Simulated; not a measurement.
# Sn7Gd3, PBE: a self-consistent calculation at fixed positions

Program: an electronic-structure code (development build), plane waves with its own PAW datasets. The cell matches entry 1522912 of the Crystallography Open Database, at 1.020 times its volume per atom.

## Input

Lengths are in Å, energies in eV and positions fractional. Keys for the starting density, mixing and convergence are left out.

```yaml
crystal:
  lattice:
    - [4.489106, 0.0, 0.0]
    - [2.244553, -13.34557, 0.0]
    - [0.0, 0.0, -4.411196]
  atoms:
    - { symbol: Sn, position: [0.205, 0.59, 0.5] }
    - { symbol: Sn, position: [0.795, 0.41, 0.5] }
    - { symbol: Sn, position: [0.095, 0.81, 0.0] }
    - { symbol: Sn, position: [0.905, 0.19, 0.0] }
    - { symbol: Gd, position: [0.0, 0.0, 0.5] }
    - { symbol: Sn, position: [0.403, 0.194, 0.5] }
    - { symbol: Sn, position: [0.597, 0.806, 0.5] }
    - { symbol: Sn, position: [0.5, 0.0, 0.0] }
    - { symbol: Gd, position: [0.317, 0.366, 0.0] }
    - { symbol: Gd, position: [0.683, 0.634, 0.0] }
kpoints:
  mp_grid: { grid: [4, 2, 4], shift: [0.0, 0.0, 0.5] }
magnetization:
  spin_polarized: false
scf:
  occupations: { method: gaussian, width: 0.2703 }
  lower_state_search: "off"
hamiltonian:
  pseudopotentials: { kind: paw }
  xc: pbe
basis:
  ecutwfc: 420
```

## Result

- Free energy: -70150.7007 eV per cell, -7015.0701 eV per atom (its zero depends on the PAW datasets)
- Energy extrapolated to zero smearing: -70149.2702 eV per cell
- Valence electrons: 152
- k-points at the start of the run: 12
- Spin: not polarised

Electrons near each atom are the smooth valence density's integral over a sphere (radii in Å: Sn 1.40, Gd 1.40). The spheres may overlap, only waves up to 11 Å⁻¹ are summed, and the values aren't ionic charges.

| Atom | Electrons |
|---|---|
| Sn 1 | 12.23 |
| Sn 2 | 12.23 |
| Sn 3 | 12.24 |
| Sn 4 | 12.24 |
| Gd 5 | 15.92 |
| Sn 6 | 12.25 |
| Sn 7 | 12.25 |
| Sn 8 | 12.24 |
| Gd 9 | 15.87 |
| Gd 10 | 15.87 |

Long-wave Fourier components of the smooth valence density, as its integral over the cell times exp(-iG·r), in electrons:

| h k l | d, Å | Re | Im |
|---|---|---|---|
| 0 1 0 | 13.346 | 4.18 | 0.00 |
| 0 2 0 | 6.673 | -1.67 | 0.00 |
| 0 3 0 | 4.449 | 11.6 | 0.00 |
| 1 0 0 | 4.427 | -1.98 | 0.00 |
| 1 1 0 | 4.427 | -1.98 | 0.00 |
| 0 0 1 | 4.411 | 2.94 | 0.00 |
| 0 1 1 | 4.188 | -2.66 | 0.00 |
| 0 1 -1 | 4.188 | -2.66 | 0.00 |
| 1 2 0 | 4.008 | 13.1 | 0.00 |
| 1 -1 0 | 4.008 | 13.1 | 0.00 |
| 0 2 1 | 3.680 | -13.0 | 0.00 |
| 0 2 -1 | 3.680 | -13.0 | 0.00 |
| 1 3 0 | 3.436 | 0.69 | 0.00 |
| 1 -2 0 | 3.436 | 0.69 | 0.00 |

This state isn't known to be the ground state.
